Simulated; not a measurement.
# Pd3Pb3Y3, PBE: a self-consistent calculation at fixed positions

Program: an electronic-structure code (development build), plane waves with its own PAW datasets. The cell is a known structure type with other elements put in, then strained and with its atoms displaced. It was generated, and needn't be a real material.

## Input

Lengths are in Å, energies in eV and positions fractional. Keys for the starting density, mixing and convergence are left out.

```yaml
crystal:
  lattice:
    - [4.147864, 6.841981, -0.074818]
    - [-3.979937, 6.745028, -0.245571]
    - [0.082666, -0.089552, 3.888495]
  atoms:
    - { symbol: Pd, position: [0.003247, 0.982182, 0.483866] }
    - { symbol: Pb, position: [0.242394, 0.734983, 0.087567] }
    - { symbol: Pb, position: [0.773056, 0.985179, 0.045493] }
    - { symbol: Pb, position: [0.980695, 0.241065, 0.000331] }
    - { symbol: Pd, position: [0.375243, 0.309561, 0.070732] }
    - { symbol: Pd, position: [0.642852, 0.707474, 0.949065] }
    - { symbol: "Y", position: [0.575999, 0.427325, 0.581815] }
    - { symbol: "Y", position: [0.456108, 0.001673, 0.512754] }
    - { symbol: "Y", position: [0.987772, 0.586645, 0.476459] }
kpoints:
  mp_grid: { grid: [3, 3, 5], shift: [0.0, 0.0, 0.5] }
magnetization:
  spin_polarized: false
scf:
  occupations: { method: fermi_dirac, width: 0.0193 }
  lower_state_search: "off"
hamiltonian:
  pseudopotentials: { kind: paw }
  xc: pbe
basis:
  ecutwfc: 420
```

## Result

- Free energy: -68188.1306 eV per cell, -7576.4590 eV per atom (its zero depends on the PAW datasets)
- Energy extrapolated to zero smearing: -68188.1248 eV per cell
- Valence electrons: 129
- k-points at the start of the run: 23
- Spin: not polarised

Electrons near each atom are the smooth valence density's integral over a sphere (radii in Å: Pd 1.40, Pb 1.40, Y 1.40). The spheres may overlap, only waves up to 11 Å⁻¹ are summed, and the values aren't ionic charges.

| Atom | Electrons |
|---|---|
| Pd 1 | 17.62 |
| Pb 2 | 12.22 |
| Pb 3 | 12.29 |
| Pb 4 | 12.14 |
| Pd 5 | 17.29 |
| Pd 6 | 17.34 |
| Y 7 | 8.85 |
| Y 8 | 8.88 |
| Y 9 | 8.79 |

Long-wave Fourier components of the smooth valence density, as its integral over the cell times exp(-iG·r), in electrons:

| h k l | d, Å | Re | Im |
|---|---|---|---|
| 1 0 0 | 7.049 | 1.06 | 4.75 |
| 0 1 0 | 6.891 | 10.7 | 4.11 |
| 1 1 0 | 6.786 | 7.02 | 6.74 |
| 1 -1 0 | 4.060 | 23.6 | 6.01 |
| 2 1 0 | 3.996 | 29.7 | -10.9 |
| 1 2 0 | 3.910 | 19.5 | 4.57 |
| 0 0 1 | 3.883 | 19.1 | -7.71 |
| 2 0 0 | 3.524 | 16.5 | 2.67 |
| 0 1 -1 | 3.474 | -5.95 | 2.03 |
| 0 2 0 | 3.445 | -4.11 | 3.44 |
| 1 1 -1 | 3.441 | -21.7 | 2.10 |
| 1 0 1 | 3.419 | -24.5 | -2.30 |
| 2 2 0 | 3.393 | 6.21 | 3.48 |
| 1 0 -1 | 3.382 | -3.86 | 6.64 |

This state isn't known to be the ground state.
